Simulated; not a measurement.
# Bi4Se4Te2, PBE: a self-consistent calculation at fixed positions

Program: an electronic-structure code (development build), plane waves with its own PAW datasets. The cell is strained, with displaced atoms. It was generated, and needn't be a real material.

## Input

Lengths are in Å, energies in eV and positions fractional. Keys for the starting density, mixing and convergence are left out.

```yaml
crystal:
  lattice:
    - [6.081532, 3.424318, -0.014966]
    - [-2.108411, 3.565018, -0.01527]
    - [-2.067441, 1.171054, 9.63145]
  atoms:
    - { symbol: Bi, position: [0.178618, 0.446167, 0.174999] }
    - { symbol: Bi, position: [0.690987, 0.945494, 0.191636] }
    - { symbol: Bi, position: [0.323046, 0.071307, 0.799099] }
    - { symbol: Bi, position: [0.798125, 0.621031, 0.816847] }
    - { symbol: Se, position: [0.10163, 0.733939, 0.622084] }
    - { symbol: Se, position: [0.614509, 0.192717, 0.637334] }
    - { symbol: Se, position: [0.393235, 0.804401, 0.34514] }
    - { symbol: Se, position: [0.888057, 0.359393, 0.348591] }
    - { symbol: Te, position: [0.006163, 0.989911, 0.008253] }
    - { symbol: Te, position: [0.497474, 0.492666, 0.000438] }
kpoints:
  mp_grid: { grid: [3, 5, 2], shift: [0.0, 0.0, 0.5] }
magnetization:
  spin_polarized: false
scf:
  occupations: { method: fermi_dirac }
  lower_state_search: "off"
hamiltonian:
  pseudopotentials: { kind: paw }
  xc: pbe
basis:
  ecutwfc: 420
```

## Result

- Free energy: -85422.5284 eV per cell, -8542.2528 eV per atom (its zero depends on the PAW datasets)
- Energy extrapolated to zero smearing: -85422.5244 eV per cell
- Valence electrons: 156
- k-points at the start of the run: 15
- Spin: not polarised

Electrons near each atom are the smooth valence density's integral over a sphere (radii in Å: Bi 1.40, Se 1.40, Te 1.40). The spheres may overlap, only waves up to 11 Å⁻¹ are summed, and the values aren't ionic charges.

| Atom | Electrons |
|---|---|
| Bi 1 | 12.89 |
| Bi 2 | 12.83 |
| Bi 3 | 12.78 |
| Bi 4 | 12.76 |
| Se 5 | 14.83 |
| Se 6 | 14.90 |
| Se 7 | 14.94 |
| Se 8 | 14.93 |
| Te 9 | 14.35 |
| Te 10 | 14.32 |

Long-wave Fourier components of the smooth valence density, as its integral over the cell times exp(-iG·r), in electrons:

| h k l | d, Å | Re | Im |
|---|---|---|---|
| 0 0 1 | 9.636 | 12.6 | -3.11 |
| 1 0 0 | 6.924 | -0.51 | 1.62 |
| 1 0 -1 | 5.986 | -0.22 | 2.34 |
| 1 0 1 | 5.319 | -1.14 | -3.28 |
| 0 0 2 | 4.818 | -17.3 | -4.68 |
| 1 0 -2 | 4.207 | 6.96 | 0.83 |
| 0 1 0 | 4.055 | 1.17 | 5.75 |
| 0 1 1 | 4.042 | -0.67 | 5.59 |
| 1 0 2 | 3.743 | 1.27 | -5.92 |
| 1 -1 -1 | 3.565 | -2.71 | -3.46 |
| 1 1 0 | 3.506 | 8.01 | 2.35 |
| 0 1 -1 | 3.492 | -1.03 | -7.08 |
| 1 -1 0 | 3.492 | -16.4 | -6.48 |
| 0 1 2 | 3.469 | -6.84 | -6.58 |

This state isn't known to be the ground state.
